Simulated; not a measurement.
# FeS2Br, a composed functional: a self-consistent calculation at fixed positions

Program: an electronic-structure code (development build), plane waves with its own PAW datasets. The cell is a known structure type with other elements put in, at an estimated volume. It was generated, and needn't be a real material.

## Input

Lengths are in Å, energies in eV and positions fractional. Keys for the starting density, mixing and convergence are left out.

```yaml
crystal:
  lattice:
    - [1.752374, 3.0352, 0.0]
    - [-1.752374, 3.0352, 0.0]
    - [0.0, -2.023463, 7.339096]
  atoms:
    - { symbol: Fe, position: [0.0, 0.0, 0.0], spin: 4.0 }
    - { symbol: S, position: [0.61, 0.61, 0.83] }
    - { symbol: Br, position: [0.83, 0.83, 0.49] }
    - { symbol: S, position: [0.4, 0.4, 0.2] }
kpoints:
  mp_grid: { grid: [6, 6, 3], shift: [0, 0, 0] }
magnetization:
  spin_polarized: true
scf:
  occupations: { method: fermi_dirac }
hamiltonian:
  pseudopotentials: { kind: paw }
  xc:
    exchange: pbe
    correlation: pbe
    exx: [{ coeff: 0.217, omega: 0.64 }, { coeff: 0.098 }]
basis:
  ecutwfc: 420
```

## Result

- Free energy: -9068.5978 eV per cell, -2267.1495 eV per atom (its zero depends on the PAW datasets)
- Energy extrapolated to zero smearing: -9068.5798 eV per cell
- Valence electrons: 35
- k-points at the start of the run: 34
- Spin: collinear
- Total spin moment of the cell: about 3.1 μB

Electrons near each atom are the smooth valence density's integral over a sphere (radii in Å: Fe 1.40, S 1.32, Br 1.40). The spheres may overlap, only waves up to 11 Å⁻¹ are summed, and the values aren't ionic charges. The spin moments are the program's own, from other spheres that don't overlap.

| Atom | Electrons | Spin moment, μB |
|---|---|---|
| Fe 1 | 15.36 | 3.60 |
| S 2 | 5.30 | 0.07 |
| Br 3 | 5.88 | -0.50 |
| S 4 | 5.14 | -0.19 |

Long-wave Fourier components of the smooth valence density, as its integral over the cell times exp(-iG·r), in electrons:

| h k l | d, Å | Re | Im |
|---|---|---|---|
| 0 0 1 | 7.339 | 12.9 | -0.75 |
| 0 0 2 | 3.670 | 11.7 | 1.37 |
| 0 1 0 | 3.007 | 8.54 | 2.61 |
| 1 0 0 | 3.007 | 8.54 | 2.61 |
| 1 1 -1 | 3.007 | 8.54 | -2.61 |
| 0 1 -1 | 2.926 | 10.8 | -2.10 |
| 1 0 -1 | 2.926 | 10.8 | -2.10 |
| 1 1 0 | 2.926 | 10.8 | 2.10 |
| 0 1 1 | 2.658 | 5.97 | -1.52 |
| 1 0 1 | 2.658 | 5.97 | -1.52 |
| 1 1 -2 | 2.658 | 5.97 | 1.52 |
| 0 1 -2 | 2.499 | 14.5 | 2.02 |
| 1 0 -2 | 2.499 | 14.5 | 2.02 |
| 1 1 1 | 2.499 | 14.5 | -2.01 |

This state isn't known to be the ground state.
